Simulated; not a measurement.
# NaRhZr2F11, PBE: a self-consistent calculation at fixed positions

Program: an electronic-structure code (development build), plane waves with its own PAW datasets. The cell is a crystal's, with a point defect. It was generated, and needn't be a real material.

## Input

Lengths are in Å, energies in eV and positions fractional. Keys for the starting density, mixing and convergence are left out.

```yaml
crystal:
  lattice:
    - [4.497354, 3.362949, 0.004758]
    - [4.491165, -3.354602, -0.002746]
    - [3.398011, -0.004601, -6.912223]
  atoms:
    - { symbol: Na, position: [0.009363, 0.997505, 0.997395] }
    - { symbol: Rh, position: [0.993826, 0.999223, 0.509197] }
    - { symbol: Zr, position: [0.514634, 0.50262, 0.766771] }
    - { symbol: Zr, position: [0.503903, 0.502984, 0.242173] }
    - { symbol: F, position: [0.505958, 0.522736, 0.499665] }
    - { symbol: F, position: [0.316395, 0.656331, 0.000678] }
    - { symbol: F, position: [0.680957, 0.29343, 0.983157] }
    - { symbol: F, position: [0.215339, 0.230827, 0.345152] }
    - { symbol: F, position: [0.740655, 0.753239, 0.639434] }
    - { symbol: F, position: [0.257843, 0.255867, 0.898198] }
    - { symbol: F, position: [0.704244, 0.760399, 0.097565] }
    - { symbol: F, position: [0.207304, 0.84121, 0.676191] }
    - { symbol: F, position: [0.157859, 0.769275, 0.333838] }
    - { symbol: F, position: [0.753598, 0.205924, 0.291249] }
    - { symbol: F, position: [0.817973, 0.207417, 0.688106] }
kpoints:
  mp_grid: { grid: [4, 4, 3], shift: [0.0, 0.0, 0.5] }
magnetization:
  spin_polarized: false
scf:
  occupations: { method: fermi_dirac }
  lower_state_search: "off"
hamiltonian:
  pseudopotentials: { kind: paw }
  xc: pbe
basis:
  ecutwfc: 420
```

## Result

- Free energy: -25161.9971 eV per cell, -1677.4665 eV per atom (its zero depends on the PAW datasets)
- Energy extrapolated to zero smearing: -25161.9103 eV per cell
- Valence electrons: 127
- k-points at the start of the run: 26
- Spin: not polarised

Electrons near each atom are the smooth valence density's integral over a sphere (radii in Å: Na 1.40, Rh 1.40, Zr 1.40, F 0.96). The spheres may overlap, only waves up to 11 Å⁻¹ are summed, and the values aren't ionic charges.

| Atom | Electrons |
|---|---|
| Na 1 | 8.57 |
| Rh 2 | 16.88 |
| Zr 3 | 10.48 |
| Zr 4 | 10.57 |
| F 5 | 6.80 |
| F 6 | 6.76 |
| F 7 | 6.77 |
| F 8 | 6.77 |
| F 9 | 6.79 |
| F 10 | 6.73 |
| F 11 | 6.77 |
| F 12 | 6.78 |
| F 13 | 6.74 |
| F 14 | 6.78 |
| F 15 | 6.78 |

Long-wave Fourier components of the smooth valence density, as its integral over the cell times exp(-iG·r), in electrons:

| h k l | d, Å | Re | Im |
|---|---|---|---|
| 0 0 1 | 6.913 | -6.55 | 1.36 |
| 1 0 0 | 5.169 | -0.41 | 1.76 |
| 0 1 0 | 5.155 | 1.60 | -0.10 |
| 1 0 1 | 4.843 | -14.4 | 0.64 |
| 0 1 1 | 4.843 | -11.3 | -1.63 |
| 1 1 1 | 4.439 | -6.26 | 3.95 |
| 1 1 0 | 4.034 | 52.6 | -1.65 |
| 1 0 -1 | 3.674 | -8.48 | -1.15 |
| 0 1 -1 | 3.665 | -6.84 | -5.60 |
| 1 1 2 | 3.494 | 2.02 | 1.73 |
| 0 0 2 | 3.457 | 7.80 | -0.12 |
| 1 -1 0 | 3.359 | 34.0 | 1.36 |
| 0 1 2 | 3.343 | 36.8 | 0.11 |
| 1 0 2 | 3.339 | 36.3 | -2.03 |

This state isn't known to be the ground state.
